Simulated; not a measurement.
# Bi2Cd2Br2Se4, PBE with spin-orbit coupling: a self-consistent calculation at fixed positions

Program: an electronic-structure code (development build), plane waves with its own PAW datasets. The cell is a known structure type with other elements put in, then strained and with its atoms displaced. It was generated, and needn't be a real material.

## Input

Lengths are in Å, energies in eV and positions fractional. Keys for the starting density, mixing and convergence are left out.

```yaml
crystal:
  lattice:
    - [0.046567, 4.170412, -0.012662]
    - [6.763059, -2.009895, -0.186905]
    - [0.47256, 0.03232, -9.982838]
  atoms:
    - { symbol: Bi, position: [0.308705, 0.60923, 0.317944] }
    - { symbol: Bi, position: [0.72137, 0.425303, 0.696002] }
    - { symbol: Cd, position: [0.999277, 0.979656, 0.501889] }
    - { symbol: Cd, position: [0.9708, 0.984339, 0.007799] }
    - { symbol: Br, position: [0.645444, 0.292459, 0.069119] }
    - { symbol: Br, position: [0.432678, 0.741356, 0.922755] }
    - { symbol: Se, position: [0.925701, 0.856836, 0.245195] }
    - { symbol: Se, position: [0.134515, 0.128026, 0.760729] }
    - { symbol: Se, position: [0.336877, 0.7131, 0.550042] }
    - { symbol: Se, position: [0.634497, 0.313671, 0.451218] }
kpoints:
  mp_grid: { grid: [5, 3, 2], shift: [0.0, 0.5, 0.5] }
magnetization:
  noncollinear: true
  spin_orbit: true
scf:
  occupations: { method: fermi_dirac, width: 0.0574 }
hamiltonian:
  pseudopotentials: { kind: paw_fr }
  xc: pbe
basis:
  ecutwfc: 420
```

## Result

- Free energy: -68839.0199 eV per cell, -6883.9020 eV per atom (its zero depends on the PAW datasets)
- Energy extrapolated to zero smearing: -68839.0199 eV per cell
- Valence electrons: 148
- k-points at the start of the run: 15
- Spin: spinor wavefunctions, with every site's spin moment under 0.01 μB

Electrons near each atom are the smooth valence density's integral over a sphere (radii in Å: Bi 1.40, Cd 1.40, Br 1.40, Se 1.40). The spheres may overlap, only waves up to 11 Å⁻¹ are summed, and the values aren't ionic charges.

| Atom | Electrons |
|---|---|
| Bi 1 | 12.86 |
| Bi 2 | 12.73 |
| Cd 3 | 18.61 |
| Cd 4 | 18.72 |
| Br 5 | 6.00 |
| Br 6 | 6.07 |
| Se 7 | 15.12 |
| Se 8 | 14.93 |
| Se 9 | 15.14 |
| Se 10 | 14.98 |

Long-wave Fourier components of the smooth valence density, as its integral over the cell times exp(-iG·r), in electrons:

| h k l | d, Å | Re | Im |
|---|---|---|---|
| 0 0 1 | 9.965 | -26.4 | 0.11 |
| 0 1 0 | 6.768 | 23.1 | 8.19 |
| 0 1 1 | 5.807 | 35.7 | -3.01 |
| 0 1 -1 | 5.412 | -5.18 | -2.71 |
| 0 0 2 | 4.983 | 18.8 | 0.52 |
| 0 1 2 | 4.166 | 21.0 | 0.30 |
| 1 0 0 | 4.010 | 23.8 | -0.02 |
| 1 -1 0 | 3.961 | 30.5 | -8.44 |
| 0 1 -2 | 3.875 | 17.1 | 4.03 |
| 1 0 1 | 3.756 | 17.0 | 3.41 |
| 1 -1 -1 | 3.703 | 10.0 | 5.13 |
| 1 0 -1 | 3.685 | 4.98 | 7.49 |
| 1 -1 1 | 3.659 | 16.3 | 4.89 |
| 0 2 0 | 3.384 | 6.82 | 9.23 |

This state isn't known to be the ground state.
